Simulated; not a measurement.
# K2S4Ag6, r2SCAN: a self-consistent calculation at fixed positions

Program: an electronic-structure code (development build), plane waves with its own PAW datasets. The cell is a known structure type with other elements put in, at an estimated volume. It was generated, and needn't be a real material.

## Input

Lengths are in Å, energies in eV and positions fractional. Keys for the starting density, mixing and convergence are left out.

```yaml
crystal:
  lattice:
    - [0.0, 4.186149, 0.0]
    - [7.827857, -2.093075, 0.0]
    - [3.396124, 0.0, -8.000752]
  atoms:
    - { symbol: K, position: [0.1356, 0.2712, 0.9572] }
    - { symbol: K, position: [0.8644, 0.7288, 0.0428] }
    - { symbol: S, position: [0.1924, 0.3848, 0.3167] }
    - { symbol: S, position: [0.8076, 0.6152, 0.6833] }
    - { symbol: Ag, position: [0.5954, 0.1908, 0.3527] }
    - { symbol: Ag, position: [0.4046, 0.8092, 0.6473] }
    - { symbol: Ag, position: [0.6886, 0.3772, 0.5752] }
    - { symbol: Ag, position: [0.3114, 0.6228, 0.4248] }
    - { symbol: Ag, position: [0.0564, 0.1128, 0.6028] }
    - { symbol: Ag, position: [0.9436, 0.8872, 0.3972] }
    - { symbol: S, position: [0.5215, 0.043, 0.7658] }
    - { symbol: S, position: [0.4785, 0.957, 0.2342] }
kpoints:
  mp_grid: { grid: [5, 3, 3], shift: [0.5, 0.5, 0.5] }
magnetization:
  spin_polarized: false
scf:
  occupations: { method: fermi_dirac, width: 0.0228 }
  lower_state_search: "off"
hamiltonian:
  pseudopotentials: { kind: paw }
  xc: r2scan
basis:
  ecutwfc: 500
```

## Result

- Free energy: -52337.1462 eV per cell, -4361.4288 eV per atom (its zero depends on the PAW datasets)
- Energy extrapolated to zero smearing: -52337.1462 eV per cell
- Valence electrons: 156
- k-points at the start of the run: 23
- Spin: not polarised

Electrons near each atom are the smooth valence density's integral over a sphere (radii in Å: K 1.40, S 1.32, Ag 1.40). The spheres may overlap, only waves up to 11 Å⁻¹ are summed, and the values aren't ionic charges.

| Atom | Electrons |
|---|---|
| K 1 | 7.81 |
| K 2 | 7.81 |
| S 3 | 5.41 |
| S 4 | 5.41 |
| Ag 5 | 18.20 |
| Ag 6 | 18.20 |
| Ag 7 | 18.20 |
| Ag 8 | 18.20 |
| Ag 9 | 18.22 |
| Ag 10 | 18.22 |
| S 11 | 5.46 |
| S 12 | 5.46 |

Long-wave Fourier components of the smooth valence density, as its integral over the cell times exp(-iG·r), in electrons:

| h k l | d, Å | Re | Im |
|---|---|---|---|
| 0 0 1 | 8.001 | -69.4 | 0.00 |
| 0 1 0 | 7.206 | 14.5 | 0.00 |
| 0 1 1 | 6.848 | -4.93 | 0.00 |
| 0 1 -1 | 4.544 | -3.51 | 0.00 |
| 0 1 2 | 4.278 | -12.6 | 0.00 |
| 1 0 0 | 4.020 | -4.67 | 0.00 |
| 1 -1 0 | 4.020 | -4.67 | 0.00 |
| 0 0 2 | 4.000 | 15.2 | 0.00 |
| 0 2 1 | 3.906 | -4.39 | 0.00 |
| 1 0 1 | 3.760 | 10.3 | 0.00 |
| 1 -1 -1 | 3.760 | 10.3 | 0.00 |
| 0 2 0 | 3.603 | -20.0 | 0.00 |
| 1 0 -1 | 3.445 | 5.44 | 0.00 |
| 1 -1 1 | 3.445 | 5.43 | 0.00 |

This state isn't known to be the ground state.
